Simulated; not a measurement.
# S4Rb2, RPBE: a self-consistent calculation at fixed positions

Program: an electronic-structure code (development build), plane waves with its own PAW datasets. The cell is a known structure type with other elements put in, at an estimated volume. It was generated, and needn't be a real material.

## Input

Lengths are in Å, energies in eV and positions fractional. Keys for the starting density, mixing and convergence are left out.

```yaml
crystal:
  lattice:
    - [4.204003, 0.0, 0.0]
    - [0.0, 4.204003, 0.0]
    - [0.0, 0.0, 8.476942]
  atoms:
    - { symbol: S, position: [0.0, 0.0, 0.0] }
    - { symbol: S, position: [0.5, 0.5, 0.0] }
    - { symbol: S, position: [0.5, 0.0, 0.66] }
    - { symbol: S, position: [0.0, 0.5, 0.34] }
    - { symbol: Rb, position: [0.5, 0.0, 0.24] }
    - { symbol: Rb, position: [0.0, 0.5, 0.76] }
kpoints:
  mp_grid: { grid: [4, 4, 2], shift: [0.5, 0.5, 0.5] }
magnetization:
  spin_polarized: false
scf:
  occupations: { method: fermi_dirac }
  lower_state_search: "off"
hamiltonian:
  pseudopotentials: { kind: paw }
  xc: rpbe
basis:
  ecutwfc: 420
```

## Result

- Free energy: -10166.5070 eV per cell, -1694.4178 eV per atom (its zero depends on the PAW datasets)
- Energy extrapolated to zero smearing: -10166.3347 eV per cell
- Valence electrons: 42
- k-points at the start of the run: 3
- Spin: not polarised

Electrons near each atom are the smooth valence density's integral over a sphere (radii in Å: S 1.32, Rb 1.40). The spheres may overlap, only waves up to 11 Å⁻¹ are summed, and the values aren't ionic charges.

| Atom | Electrons |
|---|---|
| S 1 | 4.97 |
| S 2 | 4.97 |
| S 3 | 4.97 |
| S 4 | 4.97 |
| Rb 5 | 7.61 |
| Rb 6 | 7.61 |

Long-wave Fourier components of the smooth valence density, as its integral over the cell times exp(-iG·r), in electrons:

| h k l | d, Å | Re | Im |
|---|---|---|---|
| 0 0 1 | 8.477 | 5.94 | 0.00 |
| 0 0 2 | 4.239 | -7.37 | 0.00 |
| 0 1 1 | 3.766 | 0.00 | -4.68 |
| 0 1 -1 | 3.766 | 0.00 | 4.68 |
| 1 0 1 | 3.766 | 0.00 | 4.68 |
| 1 0 -1 | 3.766 | 0.00 | -4.68 |
| 0 1 2 | 2.985 | 0.00 | -5.64 |
| 0 1 -2 | 2.985 | 0.00 | 5.64 |
| 1 0 2 | 2.985 | 0.00 | 5.64 |
| 1 0 -2 | 2.985 | 0.00 | -5.64 |
| 1 1 0 | 2.973 | -8.16 | 0.00 |
| 1 -1 0 | 2.973 | -8.16 | 0.00 |
| 0 0 3 | 2.826 | 7.48 | 0.00 |
| 1 1 1 | 2.805 | 6.43 | 0.00 |

This state isn't known to be the ground state.
